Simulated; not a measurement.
# F6TlBi3, r2SCAN: a self-consistent calculation at fixed positions

Program: an electronic-structure code (development build), plane waves with its own PAW datasets. The cell is a known structure type with other elements put in, then strained and with its atoms displaced. It was generated, and needn't be a real material.

## Input

Lengths are in Å, energies in eV and positions fractional. Keys for the starting density, mixing and convergence are left out.

```yaml
crystal:
  lattice:
    - [-0.086034, 6.516121, 0.100896]
    - [6.01889, -0.086034, 0.01436]
    - [2.956234, 3.143421, -4.282332]
  atoms:
    - { symbol: F, position: [0.009784, 0.308031, 0.941915] }
    - { symbol: F, position: [0.294973, 0.999797, 0.985492] }
    - { symbol: F, position: [0.992365, 0.704832, 0.03196] }
    - { symbol: F, position: [0.678748, 0.977538, 0.051519] }
    - { symbol: Tl, position: [0.988671, 0.985511, 0.029697] }
    - { symbol: F, position: [0.208593, 0.225458, 0.538827] }
    - { symbol: F, position: [0.782242, 0.766069, 0.422144] }
    - { symbol: Bi, position: [0.493743, 0.475557, 0.062331] }
    - { symbol: Bi, position: [0.757006, 0.245727, 0.508328] }
    - { symbol: Bi, position: [0.282362, 0.731672, 0.485933] }
kpoints:
  mp_grid: { grid: [4, 4, 4], shift: [0.5, 0.5, 0.0] }
magnetization:
  spin_polarized: false
scf:
  occupations: { method: fermi_dirac }
  lower_state_search: "off"
hamiltonian:
  pseudopotentials: { kind: paw }
  xc: r2scan
basis:
  ecutwfc: 500
```

## Result

- Free energy: -53536.2148 eV per cell, -5353.6215 eV per atom (its zero depends on the PAW datasets)
- Energy extrapolated to zero smearing: -53536.1510 eV per cell
- Valence electrons: 100
- k-points at the start of the run: 32
- Spin: not polarised

Electrons near each atom are the smooth valence density's integral over a sphere (radii in Å: F 0.96, Tl 1.40, Bi 1.40). The spheres may overlap, only waves up to 11 Å⁻¹ are summed, and the values aren't ionic charges.

| Atom | Electrons |
|---|---|
| F 1 | 6.97 |
| F 2 | 6.85 |
| F 3 | 7.01 |
| F 4 | 6.84 |
| Tl 5 | 14.18 |
| F 6 | 6.82 |
| F 7 | 6.98 |
| Bi 8 | 12.75 |
| Bi 9 | 12.54 |
| Bi 10 | 12.58 |

Long-wave Fourier components of the smooth valence density, as its integral over the cell times exp(-iG·r), in electrons:

| h k l | d, Å | Re | Im |
|---|---|---|---|
| 1 0 0 | 5.290 | 7.75 | 0.11 |
| 1 0 1 | 5.130 | 11.5 | 4.09 |
| 0 1 0 | 4.957 | 7.88 | 0.20 |
| 0 1 1 | 4.932 | 16.5 | 1.90 |
| 1 -1 0 | 4.481 | 4.79 | 2.52 |
| 1 1 1 | 4.360 | 6.95 | 0.45 |
| 0 0 1 | 4.338 | 10.4 | -8.02 |
| 2 0 1 | 3.256 | 44.4 | -4.42 |
| 1 -1 -1 | 3.146 | 15.7 | 0.51 |
| 1 1 0 | 3.115 | 12.3 | 0.70 |
| 1 -1 1 | 3.089 | 12.5 | -10.1 |
| 1 1 2 | 3.037 | 21.1 | -8.89 |
| 0 2 1 | 3.009 | 41.4 | 3.92 |
| 2 -1 0 | 2.770 | -5.04 | -0.69 |

This state isn't known to be the ground state.
